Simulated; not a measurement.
# YSe, PBE: a self-consistent calculation at fixed positions

Program: an electronic-structure code (development build), plane waves with its own PAW datasets. The cell is a crystal's, with a point defect. It was generated, and needn't be a real material.

## Input

Lengths are in Å, energies in eV and positions fractional. Keys for the starting density, mixing and convergence are left out.

```yaml
crystal:
  lattice:
    - [-0.027717, 2.860532, 2.783047]
    - [2.799164, 0.02037, 2.734961]
    - [2.787538, 2.80082, 0.031995]
  atoms:
    - { symbol: "Y", position: [0.543076, 0.453526, 0.526878] }
    - { symbol: Se, position: [0.979045, 0.00211, 0.030121] }
kpoints:
  mp_grid: { grid: [6, 6, 6], shift: [0.5, 0.0, 0.5] }
magnetization:
  spin_polarized: false
scf:
  occupations: { method: fermi_dirac }
  lower_state_search: "off"
hamiltonian:
  pseudopotentials: { kind: paw }
  xc: pbe
basis:
  ecutwfc: 420
```

## Result

- Free energy: -9320.9503 eV per cell, -4660.4752 eV per atom (its zero depends on the PAW datasets)
- Energy extrapolated to zero smearing: -9320.9323 eV per cell
- Valence electrons: 27
- k-points at the start of the run: 108
- Spin: not polarised

Electrons near each atom are the smooth valence density's integral over a sphere (radii in Å: Y 1.40, Se 1.40). The spheres may overlap, only waves up to 11 Å⁻¹ are summed, and the values aren't ionic charges.

| Atom | Electrons |
|---|---|
| Y 1 | 9.09 |
| Se 2 | 15.34 |

Long-wave Fourier components of the smooth valence density, as its integral over the cell times exp(-iG·r), in electrons:

| h k l | d, Å | Re | Im |
|---|---|---|---|
| 1 0 0 | 3.273 | 5.84 | 3.10 |
| 1 1 1 | 3.231 | 5.77 | 0.04 |
| 0 1 0 | 3.198 | 5.96 | -1.80 |
| 0 0 1 | 3.181 | 5.60 | -1.19 |
| 1 0 1 | 2.819 | 14.9 | -2.69 |
| 0 1 1 | 2.807 | 15.0 | -1.49 |
| 1 1 0 | 2.742 | 14.9 | 1.31 |
| 1 -1 0 | 2.003 | 10.1 | -0.37 |
| 2 1 1 | 1.995 | 10.3 | -0.65 |
| 1 1 2 | 1.976 | 10.0 | -2.83 |
| 1 0 -1 | 1.967 | 9.97 | 2.15 |
| 1 2 1 | 1.956 | 10.2 | -0.26 |
| 0 1 -1 | 1.938 | 9.78 | 2.49 |
| 2 0 1 | 1.716 | 5.03 | 1.78 |

This state isn't known to be the ground state.
